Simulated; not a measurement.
# Na2Ta2Ge2O9P, r2SCAN: a self-consistent calculation at fixed positions

Program: an electronic-structure code (development build), plane waves with its own PAW datasets. The cell is a crystal's, with a point defect. It was generated, and needn't be a real material.

## Input

Lengths are in Å, energies in eV and positions fractional. Keys for the starting density, mixing and convergence are left out.

```yaml
crystal:
  lattice:
    - [3.530302, 4.662931, -0.006137]
    - [3.548239, -4.676694, -0.007907]
    - [3.234259, -0.007595, -6.978801]
  atoms:
    - { symbol: Na, position: [0.328909, 0.649843, 0.259549] }
    - { symbol: Na, position: [0.65845, 0.31464, 0.765921] }
    - { symbol: Ta, position: [0.97286, 0.993765, 0.991167] }
    - { symbol: Ta, position: [0.999917, 0.988625, 0.494805] }
    - { symbol: Ge, position: [0.331337, 0.674533, 0.753708] }
    - { symbol: Ge, position: [0.661555, 0.330282, 0.260848] }
    - { symbol: O, position: [0.077978, 0.950957, 0.23513] }
    - { symbol: O, position: [0.940331, 0.079935, 0.744666] }
    - { symbol: O, position: [0.64861, 0.76479, 0.579682] }
    - { symbol: O, position: [0.263167, 0.380027, 0.880628] }
    - { symbol: O, position: [0.355569, 0.236981, 0.42772] }
    - { symbol: O, position: [0.756561, 0.640792, 0.096799] }
    - { symbol: O, position: [0.291978, 0.90228, 0.869081] }
    - { symbol: O, position: [0.100385, 0.693907, 0.599302] }
    - { symbol: P, position: [0.676334, 0.116265, 0.105409] }
    - { symbol: O, position: [0.881469, 0.291695, 0.393402] }
kpoints:
  mp_grid: { grid: [4, 4, 3], shift: [0.5, 0.5, 0.0] }
magnetization:
  spin_polarized: false
scf:
  occupations: { method: fermi_dirac, width: 0.0853 }
  lower_state_search: "off"
hamiltonian:
  pseudopotentials: { kind: paw }
  xc: r2scan
basis:
  ecutwfc: 500
```

## Result

- Free energy: -37354.4725 eV per cell, -2334.6545 eV per atom (its zero depends on the PAW datasets)
- Energy extrapolated to zero smearing: -37354.4103 eV per cell
- Valence electrons: 131
- k-points at the start of the run: 24
- Spin: not polarised

Electrons near each atom are the smooth valence density's integral over a sphere (radii in Å: Na 1.40, Ta 1.40, Ge 1.40, O 0.95, P 1.39). The spheres may overlap, only waves up to 11 Å⁻¹ are summed, and the values aren't ionic charges.

| Atom | Electrons |
|---|---|
| Na 1 | 8.27 |
| Na 2 | 8.32 |
| Ta 3 | 11.75 |
| Ta 4 | 11.43 |
| Ge 5 | 14.49 |
| Ge 6 | 14.61 |
| O 7 | 5.70 |
| O 8 | 5.77 |
| O 9 | 5.78 |
| O 10 | 5.85 |
| O 11 | 5.79 |
| O 12 | 5.82 |
| O 13 | 5.71 |
| O 14 | 5.68 |
| P 15 | 5.36 |
| O 16 | 5.70 |

Long-wave Fourier components of the smooth valence density, as its integral over the cell times exp(-iG·r), in electrons:

| h k l | d, Å | Re | Im |
|---|---|---|---|
| 0 0 1 | 6.972 | -3.17 | 2.60 |
| 0 1 0 | 5.297 | 8.28 | 0.34 |
| 1 0 0 | 5.280 | 8.13 | -0.98 |
| 0 1 1 | 5.176 | -11.3 | 3.21 |
| 1 0 1 | 5.159 | 12.2 | 0.53 |
| 1 -1 0 | 4.670 | 5.67 | -1.39 |
| 1 -1 -1 | 3.881 | 15.8 | 1.86 |
| 1 -1 1 | 3.879 | -12.7 | -2.46 |
| 0 1 -1 | 3.649 | 12.4 | -1.25 |
| 1 0 -1 | 3.644 | -15.3 | 0.33 |
| 1 1 1 | 3.536 | -1.35 | -0.24 |
| 0 1 2 | 3.532 | 41.7 | 2.84 |
| 1 0 2 | 3.526 | 37.1 | 1.30 |
| 0 0 2 | 3.486 | -18.6 | 6.81 |

This state isn't known to be the ground state.
